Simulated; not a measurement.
# F6NaAgRb2, a composed functional: a self-consistent calculation at fixed positions

Program: an electronic-structure code (development build), plane waves with its own PAW datasets. The cell is a known structure type with other elements put in, at an estimated volume. It was generated, and needn't be a real material.

## Input

Lengths are in Å, energies in eV and positions fractional. Keys for the starting density, mixing and convergence are left out.

```yaml
crystal:
  lattice:
    - [0.0, 4.496927, 4.496927]
    - [4.496927, 0.0, 4.496927]
    - [4.496927, 4.496927, 0.0]
  atoms:
    - { symbol: F, position: [0.77, 0.23, 0.23] }
    - { symbol: F, position: [0.23, 0.77, 0.23] }
    - { symbol: F, position: [0.23, 0.77, 0.77] }
    - { symbol: F, position: [0.77, 0.23, 0.77] }
    - { symbol: F, position: [0.23, 0.23, 0.77] }
    - { symbol: F, position: [0.77, 0.77, 0.23] }
    - { symbol: Na, position: [0.5, 0.5, 0.5] }
    - { symbol: Ag, position: [0.0, 0.0, 0.0] }
    - { symbol: Rb, position: [0.25, 0.25, 0.25] }
    - { symbol: Rb, position: [0.75, 0.75, 0.75] }
kpoints:
  mp_grid: { grid: [2, 2, 2], shift: [0, 0, 0] }
magnetization:
  spin_polarized: false
scf:
  occupations: { method: fermi_dirac, width: 0.0681 }
hamiltonian:
  pseudopotentials: { kind: paw }
  xc:
    exchange: pbe
    correlation: pbe
    exx: { coeff: 0.167, omega: 0.21 }
basis:
  ecutwfc: 420
```

## Result

The hybrid ran on the mesh above. Its free energy and density were then corrected to a 4×4×4 mesh, by adding the change that a PBE run showed between the two meshes.

- Free energy: -20469.7978 eV per cell, -2046.9798 eV per atom (its zero depends on the PAW datasets)
- Valence electrons: 88
- k-points at the start of the run: 3
- Spin: not polarised

Electrons near each atom are the smooth valence density's integral over a sphere (radii in Å: F 0.96, Na 1.40, Ag 1.40, Rb 1.40). The spheres may overlap, only waves up to 11 Å⁻¹ are summed, and the values aren't ionic charges.

| Atom | Electrons |
|---|---|
| F 1 | 6.68 |
| F 2 | 6.68 |
| F 3 | 6.68 |
| F 4 | 6.68 |
| F 5 | 6.68 |
| F 6 | 6.68 |
| Na 7 | 8.24 |
| Ag 8 | 18.20 |
| Rb 9 | 7.44 |
| Rb 10 | 7.44 |

Long-wave Fourier components of the smooth valence density, as its integral over the cell times exp(-iG·r), in electrons:

| h k l | d, Å | Re | Im |
|---|---|---|---|
| 0 0 1 | 5.193 | 13.2 | 0.00 |
| 0 1 0 | 5.193 | 13.2 | 0.00 |
| 1 0 0 | 5.193 | 13.2 | 0.00 |
| 1 1 1 | 5.193 | 13.2 | 0.00 |
| 0 1 1 | 4.497 | 23.9 | 0.00 |
| 1 0 1 | 4.497 | 23.9 | 0.00 |
| 1 1 0 | 4.497 | 23.9 | 0.00 |
| 1 2 1 | 3.180 | 18.0 | 0.00 |
| 2 1 1 | 3.180 | 18.0 | 0.00 |
| 0 1 -1 | 3.180 | 18.0 | 0.00 |
| 1 0 -1 | 3.180 | 18.0 | 0.00 |
| 1 1 2 | 3.180 | 18.0 | 0.00 |
| 1 -1 0 | 3.180 | 18.0 | 0.00 |
| 0 1 2 | 2.712 | 3.91 | 0.00 |

This state isn't known to be the ground state.
